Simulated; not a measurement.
# MgPbLi2, PBE with spin-orbit coupling: a self-consistent calculation at fixed positions

Program: an electronic-structure code (development build), plane waves with its own PAW datasets. The cell matches entry 1522014 of the Crystallography Open Database, at 0.985 times its volume per atom.

## Input

Lengths are in Å, energies in eV and positions fractional. Keys for the starting density, mixing and convergence are left out.

```yaml
crystal:
  lattice:
    - [0.0, 3.37315693, 3.37315693]
    - [3.37315693, 0.0, 3.37315693]
    - [3.37315693, 3.37315693, 0.0]
  atoms:
    - { symbol: Mg, position: [0.0, 0.0, 0.0] }
    - { symbol: Pb, position: [0.5, 0.5, 0.5] }
    - { symbol: Li, position: [0.25, 0.25, 0.25] }
    - { symbol: Li, position: [0.75, 0.75, 0.75] }
kpoints:
  mp_grid: { grid: [5, 5, 5], shift: [0.0, 0.0, 0.0] }
magnetization:
  noncollinear: true
  spin_orbit: true
scf:
  occupations: { method: fermi_dirac }
hamiltonian:
  pseudopotentials: { kind: paw_fr }
  xc: pbe
basis:
  ecutwfc: 420
```

## Result

- Free energy: -14279.4115 eV per cell, -3569.8529 eV per atom (its zero depends on the PAW datasets)
- Energy extrapolated to zero smearing: -14279.3959 eV per cell
- Valence electrons: 30
- k-points at the start of the run: 10
- Spin: spinor wavefunctions, with every site's spin moment under 0.01 μB

Electrons near each atom are the smooth valence density's integral over a sphere (radii in Å: Mg 1.40, Pb 1.40, Li 1.40). The spheres may overlap, only waves up to 11 Å⁻¹ are summed, and the values aren't ionic charges.

| Atom | Electrons |
|---|---|
| Mg 1 | 8.84 |
| Pb 2 | 12.16 |
| Li 3 | 2.73 |
| Li 4 | 2.73 |

Long-wave Fourier components of the smooth valence density, as its integral over the cell times exp(-iG·r), in electrons:

| h k l | d, Å | Re | Im |
|---|---|---|---|
| 0 1 0 | 3.895 | -1.64 | 0.00 |
| 1 0 0 | 3.895 | -1.64 | 0.00 |
| 1 1 1 | 3.895 | -1.64 | 0.00 |
| 0 0 1 | 3.895 | -1.64 | 0.00 |
| 1 1 0 | 3.373 | 11.9 | 0.00 |
| 0 1 1 | 3.373 | 11.9 | 0.00 |
| 1 0 1 | 3.373 | 11.9 | 0.00 |
| 0 1 -1 | 2.385 | 15.1 | 0.00 |
| 1 0 -1 | 2.385 | 15.1 | 0.00 |
| 1 -1 0 | 2.385 | 15.1 | 0.00 |
| 1 2 1 | 2.385 | 15.1 | 0.00 |
| 2 1 1 | 2.385 | 15.1 | 0.00 |
| 1 1 2 | 2.385 | 15.1 | 0.00 |
| 0 2 1 | 2.034 | 1.50 | 0.00 |

This state isn't known to be the ground state.
